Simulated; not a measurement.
# Au5ErCa6Si2Zn2, PBE: a self-consistent calculation at fixed positions

Program: an electronic-structure code (development build), plane waves with its own PAW datasets. The cell is a stack of two films. It was generated, and needn't be a real material.

## Input

Lengths are in Å, energies in eV and positions fractional. Keys for the starting density, mixing and convergence are left out.

```yaml
crystal:
  lattice:
    - [4.76312, -0.038557, -0.029312]
    - [0.050723, -6.280439, -0.014364]
    - [-0.080273, 0.029902, 13.106543]
  atoms:
    - { symbol: Au, position: [0.885112, 0.015694, 0.096946] }
    - { symbol: Au, position: [0.90888, 0.493176, 0.097558] }
    - { symbol: Au, position: [0.873712, 0.19249, 0.257296] }
    - { symbol: Au, position: [0.322316, 0.717159, 0.053313] }
    - { symbol: Au, position: [0.354588, 0.21601, 0.162364] }
    - { symbol: Er, position: [0.396012, 0.685902, 0.27297] }
    - { symbol: Ca, position: [0.308894, 0.425531, 0.60631] }
    - { symbol: Ca, position: [0.30016, 0.871516, 0.889081] }
    - { symbol: Ca, position: [0.740669, 0.599307, 0.447418] }
    - { symbol: Ca, position: [0.768832, 0.128224, 0.723953] }
    - { symbol: Ca, position: [0.73651, 0.163652, 0.430395] }
    - { symbol: Ca, position: [0.826095, 0.689188, 0.730985] }
    - { symbol: Si, position: [0.259528, 0.894236, 0.587761] }
    - { symbol: Si, position: [0.272638, 0.383992, 0.905325] }
    - { symbol: Zn, position: [0.79938, 0.395, 0.595994] }
    - { symbol: Zn, position: [0.781006, 0.892672, 0.876165] }
kpoints:
  mp_grid: { grid: [4, 3, 2], shift: [0.0, 0.0, 0.5] }
magnetization:
  spin_polarized: false
scf:
  occupations: { method: fermi_dirac }
  lower_state_search: "off"
hamiltonian:
  pseudopotentials: { kind: paw }
  xc: pbe
basis:
  ecutwfc: 420
```

## Result

- Free energy: -96632.0869 eV per cell, -6039.5054 eV per atom (its zero depends on the PAW datasets)
- Energy extrapolated to zero smearing: -96631.6532 eV per cell
- Valence electrons: 209
- k-points at the start of the run: 12
- Spin: not polarised

Electrons near each atom are the smooth valence density's integral over a sphere (radii in Å: Au 1.40, Er 1.40, Ca 1.40, Si 1.40, Zn 1.40). The spheres may overlap, only waves up to 11 Å⁻¹ are summed, and the values aren't ionic charges.

| Atom | Electrons |
|---|---|
| Au 1 | 17.92 |
| Au 2 | 17.79 |
| Au 3 | 18.12 |
| Au 4 | 17.98 |
| Au 5 | 17.83 |
| Er 6 | 19.93 |
| Ca 7 | 8.80 |
| Ca 8 | 8.99 |
| Ca 9 | 8.75 |
| Ca 10 | 8.74 |
| Ca 11 | 8.79 |
| Ca 12 | 8.81 |
| Si 13 | 2.96 |
| Si 14 | 2.77 |
| Zn 15 | 11.94 |
| Zn 16 | 11.60 |

Long-wave Fourier components of the smooth valence density, as its integral over the cell times exp(-iG·r), in electrons:

| h k l | d, Å | Re | Im |
|---|---|---|---|
| 0 0 1 | 13.106 | 31.5 | -39.8 |
| 0 0 2 | 6.553 | -12.5 | -42.9 |
| 0 1 0 | 6.280 | -3.10 | 1.46 |
| 0 1 -1 | 5.673 | 34.0 | 16.6 |
| 0 1 1 | 5.654 | 7.30 | 22.3 |
| 1 0 0 | 4.762 | 7.77 | 22.5 |
| 0 1 -2 | 4.544 | 14.9 | -7.48 |
| 0 1 2 | 4.524 | -35.1 | 31.4 |
| 1 0 -1 | 4.494 | 23.1 | -23.3 |
| 1 0 1 | 4.459 | -3.91 | -15.4 |
| 0 0 3 | 4.369 | -10.5 | -3.81 |
| 1 0 -2 | 3.875 | 11.3 | 12.1 |
| 1 0 2 | 3.830 | -1.13 | -17.3 |
| 1 1 0 | 3.824 | 30.1 | -8.11 |

This state isn't known to be the ground state.
